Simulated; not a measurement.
# Ni3Se2Pb2, RPBE: a self-consistent calculation at fixed positions

Program: an electronic-structure code (development build), plane waves with its own PAW datasets. The cell is disordered. It was generated, and needn't be a real material.

## Input

Lengths are in Å, energies in eV and positions fractional. Keys for the starting density, mixing and convergence are left out.

```yaml
crystal:
  lattice:
    - [5.53112, -0.468311, -0.460164]
    - [0.790761, 5.111171, -0.106263]
    - [-0.105169, -0.489064, 4.713111]
  atoms:
    - { symbol: Ni, position: [0.572016, 0.777885, 0.140911] }
    - { symbol: Ni, position: [0.352886, 0.341827, 0.220313] }
    - { symbol: Ni, position: [0.110279, 0.18634, 0.730086] }
    - { symbol: Se, position: [0.612785, 0.292388, 0.758944] }
    - { symbol: Se, position: [0.342249, 0.715098, 0.642475] }
    - { symbol: Pb, position: [0.081168, 0.907085, 0.189992] }
    - { symbol: Pb, position: [0.844402, 0.715815, 0.643626] }
kpoints:
  mp_grid: { grid: [3, 4, 4], shift: [0.0, 0.5, 0.5] }
magnetization:
  spin_polarized: false
scf:
  occupations: { method: fermi_dirac, width: 0.0404 }
  lower_state_search: "off"
hamiltonian:
  pseudopotentials: { kind: paw }
  xc: rpbe
basis:
  ecutwfc: 420
```

## Result

- Free energy: -52323.7801 eV per cell, -7474.8257 eV per atom (its zero depends on the PAW datasets)
- Energy extrapolated to zero smearing: -52323.7617 eV per cell
- Valence electrons: 114
- k-points at the start of the run: 24
- Spin: not polarised

Electrons near each atom are the smooth valence density's integral over a sphere (radii in Å: Ni 1.38, Se 1.40, Pb 1.40). The spheres may overlap, only waves up to 11 Å⁻¹ are summed, and the values aren't ionic charges.

| Atom | Electrons |
|---|---|
| Ni 1 | 17.37 |
| Ni 2 | 17.28 |
| Ni 3 | 17.36 |
| Se 4 | 14.91 |
| Se 5 | 15.15 |
| Pb 6 | 12.17 |
| Pb 7 | 12.18 |

Long-wave Fourier components of the smooth valence density, as its integral over the cell times exp(-iG·r), in electrons:

| h k l | d, Å | Re | Im |
|---|---|---|---|
| 1 0 0 | 5.535 | -14.2 | -15.2 |
| 0 1 0 | 5.123 | 0.52 | 4.28 |
| 0 0 1 | 4.684 | 0.82 | 10.1 |
| 1 1 0 | 3.876 | 4.23 | -5.76 |
| 1 0 -1 | 3.741 | -0.92 | -9.00 |
| 0 1 -1 | 3.684 | -8.01 | -1.05 |
| 1 -1 0 | 3.654 | 28.5 | 3.31 |
| 1 0 1 | 3.430 | -14.5 | 16.2 |
| 0 1 1 | 3.267 | 16.6 | -4.02 |
| 1 1 -1 | 3.237 | -16.7 | -13.3 |
| 1 -1 1 | 2.920 | 10.6 | -10.9 |
| 1 -1 -1 | 2.843 | 1.08 | 16.3 |
| 1 1 1 | 2.785 | 7.56 | 9.63 |
| 2 0 0 | 2.767 | 5.35 | -10.8 |

This state isn't known to be the ground state.
